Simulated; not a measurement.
# SmCuGa3, PBE: a self-consistent calculation at fixed positions

Program: an electronic-structure code (development build), plane waves with its own PAW datasets. The cell is strained, with displaced atoms. It was generated, and needn't be a real material.

## Input

Lengths are in Å, energies in eV and positions fractional. Keys for the starting density, mixing and convergence are left out.

```yaml
crystal:
  lattice:
    - [-0.022668, 4.257383, 0.107912]
    - [4.204067, -0.022668, -0.011962]
    - [2.105935, 1.979908, -5.275774]
  atoms:
    - { symbol: Sm, position: [0.066474, 0.093685, 0.687408] }
    - { symbol: Cu, position: [0.564284, 0.518511, 0.943597] }
    - { symbol: Ga, position: [0.944072, 0.464812, 0.196322] }
    - { symbol: Ga, position: [0.360095, 0.917561, 0.18076] }
    - { symbol: Ga, position: [0.767059, 0.774901, 0.48184] }
kpoints:
  mp_grid: { grid: [5, 5, 4], shift: [0.0, 0.5, 0.5] }
magnetization:
  spin_polarized: false
scf:
  occupations: { method: fermi_dirac }
  lower_state_search: "off"
hamiltonian:
  pseudopotentials: { kind: paw }
  xc: pbe
basis:
  ecutwfc: 420
```

## Result

- Free energy: -26215.7297 eV per cell, -5243.1459 eV per atom (its zero depends on the PAW datasets)
- Energy extrapolated to zero smearing: -26215.3296 eV per cell
- Valence electrons: 74
- k-points at the start of the run: 50
- Spin: not polarised

Electrons near each atom are the smooth valence density's integral over a sphere (radii in Å: Sm 1.40, Cu 1.40, Ga 1.40). The spheres may overlap, only waves up to 11 Å⁻¹ are summed, and the values aren't ionic charges.

| Atom | Electrons |
|---|---|
| Sm 1 | 13.75 |
| Cu 2 | 18.72 |
| Ga 3 | 12.21 |
| Ga 4 | 12.16 |
| Ga 5 | 12.31 |

Long-wave Fourier components of the smooth valence density, as its integral over the cell times exp(-iG·r), in electrons:

| h k l | d, Å | Re | Im |
|---|---|---|---|
| 0 0 1 | 5.319 | 8.61 | -4.53 |
| 1 0 0 | 4.021 | -0.63 | 7.94 |
| 0 1 1 | 3.917 | -11.2 | -0.78 |
| 0 1 0 | 3.902 | -6.54 | 8.96 |
| 1 0 1 | 3.881 | -19.2 | -4.12 |
| 1 -1 0 | 3.006 | 14.0 | -6.64 |
| 1 1 1 | 2.974 | 12.2 | 6.47 |
| 1 0 -1 | 2.795 | -14.4 | -3.57 |
| 0 1 2 | 2.717 | -15.9 | -2.48 |
| 0 1 -1 | 2.703 | -22.7 | -6.25 |
| 1 -1 -1 | 2.663 | -1.54 | -31.9 |
| 0 0 2 | 2.659 | 1.29 | -6.26 |
| 1 0 2 | 2.657 | -27.0 | 2.65 |
| 1 1 0 | 2.632 | -0.82 | -23.7 |

This state isn't known to be the ground state.
